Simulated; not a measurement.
# P8Na8, r2SCAN: a self-consistent calculation at fixed positions

Program: an electronic-structure code (development build), plane waves with its own PAW datasets. The cell is strained, with displaced atoms. It was generated, and needn't be a real material.

## Input

Lengths are in Å, energies in eV and positions fractional. Keys for the starting density, mixing and convergence are left out.

```yaml
crystal:
  lattice:
    - [6.087909, 0.011263, -0.005034]
    - [0.010526, 5.720795, 0.007923]
    - [-0.008456, 0.014239, 10.244098]
  atoms:
    - { symbol: P, position: [0.450068, 0.405015, 0.135156] }
    - { symbol: P, position: [0.046646, 0.596017, 0.616494] }
    - { symbol: P, position: [0.923957, 0.111353, 0.849808] }
    - { symbol: P, position: [0.582216, 0.886554, 0.363341] }
    - { symbol: P, position: [0.273801, 0.146418, 0.291057] }
    - { symbol: P, position: [0.159396, 0.848665, 0.769603] }
    - { symbol: P, position: [0.808432, 0.343206, 0.705203] }
    - { symbol: P, position: [0.687234, 0.609301, 0.223676] }
    - { symbol: Na, position: [0.418256, 0.889905, 0.00738] }
    - { symbol: Na, position: [0.08257, 0.081706, 0.544433] }
    - { symbol: Na, position: [0.916452, 0.59394, 0.970457] }
    - { symbol: Na, position: [0.568953, 0.401802, 0.462969] }
    - { symbol: Na, position: [0.100179, 0.642509, 0.332487] }
    - { symbol: Na, position: [0.343815, 0.336673, 0.82613] }
    - { symbol: Na, position: [0.663585, 0.861141, 0.665711] }
    - { symbol: Na, position: [0.866847, 0.161106, 0.163848] }
kpoints:
  mp_grid: { grid: [3, 3, 2], shift: [0.5, 0.5, 0.5] }
magnetization:
  spin_polarized: false
scf:
  occupations: { method: fermi_dirac, width: 0.017 }
  lower_state_search: "off"
hamiltonian:
  pseudopotentials: { kind: paw }
  xc: r2scan
basis:
  ecutwfc: 500
```

## Result

- Free energy: -17989.1587 eV per cell, -1124.3224 eV per atom (its zero depends on the PAW datasets)
- Energy extrapolated to zero smearing: -17989.1587 eV per cell
- Valence electrons: 112
- k-points at the start of the run: 9
- Spin: not polarised

Electrons near each atom are the smooth valence density's integral over a sphere (radii in Å: P 1.39, Na 1.40). The spheres may overlap, only waves up to 11 Å⁻¹ are summed, and the values aren't ionic charges.

| Atom | Electrons |
|---|---|
| P 1 | 4.66 |
| P 2 | 4.64 |
| P 3 | 4.78 |
| P 4 | 4.44 |
| P 5 | 4.38 |
| P 6 | 4.70 |
| P 7 | 4.81 |
| P 8 | 4.85 |
| Na 9 | 8.20 |
| Na 10 | 8.34 |
| Na 11 | 8.24 |
| Na 12 | 8.28 |
| Na 13 | 8.27 |
| Na 14 | 8.23 |
| Na 15 | 8.28 |
| Na 16 | 8.28 |

Long-wave Fourier components of the smooth valence density, as the integral over the cell of the density times exp(-iG·r), in electrons:

| h k l | d, Å | Re | Im |
|---|---|---|---|
| 0 0 1 | 10.244 | -1.70 | 1.62 |
| 1 0 0 | 6.088 | 4.47 | 2.42 |
| 0 1 0 | 5.721 | -0.83 | -0.92 |
| 1 0 -1 | 5.237 | -2.67 | -3.27 |
| 1 0 1 | 5.230 | 0.11 | 2.10 |
| 0 0 2 | 5.122 | -2.03 | 0.28 |
| 0 1 1 | 5.001 | -0.68 | 5.85 |
| 0 1 -1 | 4.989 | -0.73 | -3.13 |
| 1 1 0 | 4.177 | -1.13 | -0.83 |
| 1 -1 0 | 4.161 | 1.98 | -3.03 |
| 1 0 -2 | 3.923 | -16.8 | 1.78 |
| 1 0 2 | 3.916 | 11.0 | -3.69 |
| 1 1 1 | 3.869 | -9.30 | -10.5 |
| 1 1 -1 | 3.866 | -6.75 | 4.38 |

This state isn't known to be the ground state.
